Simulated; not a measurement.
# Lu4O4H4F4, r2SCAN: a self-consistent calculation at fixed positions

Program: an electronic-structure code (development build), plane waves with its own PAW datasets. The cell is a known structure type with other elements put in, at an estimated volume. It was generated, and needn't be a real material.

## Input

Lengths are in Å, energies in eV and positions fractional. Keys for the starting density, mixing and convergence are left out.

```yaml
crystal:
  lattice:
    - [10.879004, 0.0, 0.0]
    - [0.0, 3.299496, 0.0]
    - [0.0, 0.0, 5.021789]
  atoms:
    - { symbol: Lu, position: [0.1322, 0.75, 0.5109] }
    - { symbol: Lu, position: [0.3678, 0.25, 0.0109] }
    - { symbol: Lu, position: [0.6322, 0.75, 0.9891] }
    - { symbol: Lu, position: [0.8678, 0.25, 0.4891] }
    - { symbol: O, position: [0.4517, 0.75, 0.7816] }
    - { symbol: O, position: [0.0483, 0.25, 0.2816] }
    - { symbol: O, position: [0.9517, 0.75, 0.7184] }
    - { symbol: O, position: [0.5483, 0.25, 0.2184] }
    - { symbol: H, position: [0.9247, 0.75, 0.916] }
    - { symbol: H, position: [0.5753, 0.25, 0.416] }
    - { symbol: H, position: [0.4247, 0.75, 0.584] }
    - { symbol: H, position: [0.0753, 0.25, 0.084] }
    - { symbol: F, position: [0.2047, 0.25, 0.7473] }
    - { symbol: F, position: [0.2953, 0.75, 0.2473] }
    - { symbol: F, position: [0.7047, 0.25, 0.7527] }
    - { symbol: F, position: [0.7953, 0.75, 0.2527] }
kpoints:
  mp_grid: { grid: [2, 6, 4], shift: [0.0, 0.0, 0.5] }
magnetization:
  spin_polarized: false
scf:
  occupations: { method: fermi_dirac }
  lower_state_search: "off"
hamiltonian:
  pseudopotentials: { kind: paw }
  xc: r2scan
basis:
  ecutwfc: 500
```

## Result

- Free energy: -64565.0709 eV per cell, -4035.3169 eV per atom (its zero depends on the PAW datasets)
- Energy extrapolated to zero smearing: -64564.9301 eV per cell
- Valence electrons: 156
- k-points at the start of the run: 16
- Spin: not polarised

Electrons near each atom are the smooth valence density's integral over a sphere (radii in Å: Lu 1.40, O 0.95, H 0.66, F 0.96). The spheres may overlap, only waves up to 11 Å⁻¹ are summed, and the values aren't ionic charges.

| Atom | Electrons |
|---|---|
| Lu 1 | 23.24 |
| Lu 2 | 23.24 |
| Lu 3 | 23.24 |
| Lu 4 | 23.24 |
| O 5 | 5.91 |
| O 6 | 5.91 |
| O 7 | 5.91 |
| O 8 | 5.91 |
| H 9 | 0.89 |
| H 10 | 0.89 |
| H 11 | 0.89 |
| H 12 | 0.89 |
| F 13 | 6.81 |
| F 14 | 6.81 |
| F 15 | 6.81 |
| F 16 | 6.81 |

Long-wave Fourier components of the smooth valence density, as its integral over the cell times exp(-iG·r), in electrons:

| h k l | d, Å | Re | Im |
|---|---|---|---|
| 2 0 0 | 5.439 | -9.56 | 0.00 |
| 1 0 1 | 4.559 | -57.6 | 0.00 |
| 1 0 -1 | 4.559 | -57.6 | 0.00 |
| 2 0 1 | 3.690 | 5.80 | 0.00 |
| 2 0 -1 | 3.690 | -5.80 | 0.00 |
| 3 0 1 | 2.940 | 52.6 | 0.00 |
| 3 0 -1 | 2.940 | 52.6 | 0.00 |
| 2 1 0 | 2.821 | 43.4 | 0.00 |
| 2 -1 0 | 2.821 | -43.4 | 0.00 |
| 0 1 1 | 2.757 | -1.28 | 0.00 |
| 0 1 -1 | 2.757 | 1.28 | 0.00 |
| 4 0 0 | 2.720 | -50.0 | 0.00 |
| 1 1 1 | 2.673 | -46.7 | 0.00 |
| 1 1 -1 | 2.673 | -46.7 | 0.00 |

This state isn't known to be the ground state.
